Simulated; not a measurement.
# MnCo, PBE: a self-consistent calculation at fixed positions

Program: an electronic-structure code (development build), plane waves with its own PAW datasets. The cell is a known structure type with other elements put in, at an estimated volume. It was generated, and needn't be a real material.

## Input

Lengths are in Å, energies in eV and positions fractional. Keys for the starting density, mixing and convergence are left out.

```yaml
crystal:
  lattice:
    - [2.57165409, 0.0, 0.0]
    - [-1.28582705, 2.22711777, 0.0]
    - [0.0, 0.0, 4.16607963]
  atoms:
    - { symbol: Mn, position: [0.333333333, 0.666666667, 0.25], spin: 3.45, spin_axis: [-0.99116, 0.01969, 0.13117] }
    - { symbol: Co, position: [0.666666667, 0.333333333, 0.75], spin: 2.3, spin_axis: [-0.5494, 0.70674, -0.44573] }
kpoints:
  mp_grid: { grid: [8, 8, 4], shift: [0.0, 0.0, 0.5] }
magnetization:
  noncollinear: true
  spin_orbit: false
scf:
  occupations: { method: fermi_dirac }
hamiltonian:
  pseudopotentials: { kind: paw }
  xc: pbe
basis:
  ecutwfc: 420
```

## Result

The moments were held by a constraint that the input above leaves out: spin_locking {"lock_directions": true}.

- Free energy: -9024.6786 eV per cell, -4512.3393 eV per atom (its zero depends on the PAW datasets)
- Energy extrapolated to zero smearing: -9024.6251 eV per cell
- Valence electrons: 32
- k-points at the start of the run: 20
- Spin: spinor wavefunctions
- Total spin moment of the cell: about (-0.4, 0.5, -0.3) μB

Electrons near each atom are the smooth valence density's integral over a sphere (radii in Å: Mn 1.40, Co 1.39). The spheres may overlap, only waves up to 11 Å⁻¹ are summed, and the values aren't ionic charges. The spin moments are the program's own, under a smooth weight round each atom that overlaps its neighbours', so an atom can show some of a neighbour's spin and they needn't add up to the total.

| Atom | Electrons | Spin moment (x, y, z), μB |
|---|---|---|
| Mn 1 | 14.81 | 0.00, 0.00, 0.00 |
| Co 2 | 16.88 | -0.37, 0.48, -0.30 |

Long-wave Fourier components of the smooth valence density, as its integral over the cell times exp(-iG·r), in electrons:

| h k l | d, Å | Re | Im |
|---|---|---|---|
| 0 0 1 | 4.166 | 0.00 | 2.15 |
| 0 1 0 | 2.227 | -9.31 | -1.87 |
| 1 0 0 | 2.227 | -9.31 | 1.87 |
| 1 -1 0 | 2.227 | -9.31 | -1.87 |
| 0 0 2 | 2.083 | -17.6 | 0.00 |
| 0 1 1 | 1.964 | 14.4 | -1.05 |
| 0 1 -1 | 1.964 | -14.4 | 1.05 |
| 1 0 1 | 1.964 | -14.4 | -1.05 |
| 1 0 -1 | 1.964 | 14.4 | 1.05 |
| 1 -1 1 | 1.964 | 14.4 | -1.05 |
| 1 -1 -1 | 1.964 | -14.4 | 1.05 |
| 0 1 2 | 1.521 | 6.24 | 1.64 |
| 0 1 -2 | 1.521 | 6.24 | 1.64 |
| 1 0 2 | 1.521 | 6.24 | -1.64 |
